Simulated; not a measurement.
# Si2Os2Rh, r2SCAN: a self-consistent calculation at fixed positions

Program: an electronic-structure code (development build), plane waves with its own PAW datasets. The cell is a known structure type with other elements put in, at an estimated volume. It was generated, and needn't be a real material.

## Input

Lengths are in Å, energies in eV and positions fractional. Keys for the starting density, mixing and convergence are left out.

```yaml
crystal:
  lattice:
    - [0.0, 3.857543, 0.0]
    - [3.857543, 0.0, 0.0]
    - [1.928771, 1.928771, -4.57624]
  atoms:
    - { symbol: Si, position: [0.375, 0.375, 0.25] }
    - { symbol: Si, position: [0.625, 0.625, 0.75] }
    - { symbol: Os, position: [0.75, 0.25, 0.5] }
    - { symbol: Os, position: [0.25, 0.75, 0.5] }
    - { symbol: Rh, position: [0.0, 0.0, 0.0] }
kpoints:
  mp_grid: { grid: [5, 5, 4], shift: [0.5, 0.5, 0.5] }
magnetization:
  spin_polarized: false
scf:
  occupations: { method: fermi_dirac, width: 0.0118 }
  lower_state_search: "off"
hamiltonian:
  pseudopotentials: { kind: paw }
  xc: r2scan
basis:
  ecutwfc: 500
```

## Result

- Free energy: -30486.9543 eV per cell, -6097.3909 eV per atom (its zero depends on the PAW datasets)
- Energy extrapolated to zero smearing: -30486.9521 eV per cell
- Valence electrons: 57
- k-points at the start of the run: 30
- Spin: not polarised

Electrons near each atom are the smooth valence density's integral over a sphere (radii in Å: Si 1.40, Os 1.40, Rh 1.40). The spheres may overlap, only waves up to 11 Å⁻¹ are summed, and the values aren't ionic charges.

| Atom | Electrons |
|---|---|
| Si 1 | 4.89 |
| Si 2 | 4.89 |
| Os 3 | 15.65 |
| Os 4 | 15.65 |
| Rh 5 | 16.04 |

Long-wave Fourier components of the smooth valence density, as its integral over the cell times exp(-iG·r), in electrons:

| h k l | d, Å | Re | Im |
|---|---|---|---|
| 0 0 1 | 4.576 | -11.1 | 0.00 |
| 0 1 0 | 3.555 | 9.79 | 0.00 |
| 0 1 1 | 3.555 | 9.79 | 0.00 |
| 1 0 0 | 3.555 | 9.79 | 0.00 |
| 1 0 1 | 3.555 | 9.79 | 0.00 |
| 1 -1 0 | 2.728 | -4.99 | 0.00 |
| 1 1 1 | 2.728 | -4.99 | 0.00 |
| 0 1 2 | 2.393 | 9.31 | 0.00 |
| 0 1 -1 | 2.393 | 9.32 | 0.00 |
| 1 0 2 | 2.393 | 9.31 | 0.00 |
| 1 0 -1 | 2.393 | 9.32 | 0.00 |
| 1 1 0 | 2.343 | 21.6 | 0.00 |
| 1 1 2 | 2.343 | 21.6 | 0.00 |
| 1 -1 1 | 2.343 | 21.6 | 0.00 |

This state isn't known to be the ground state.
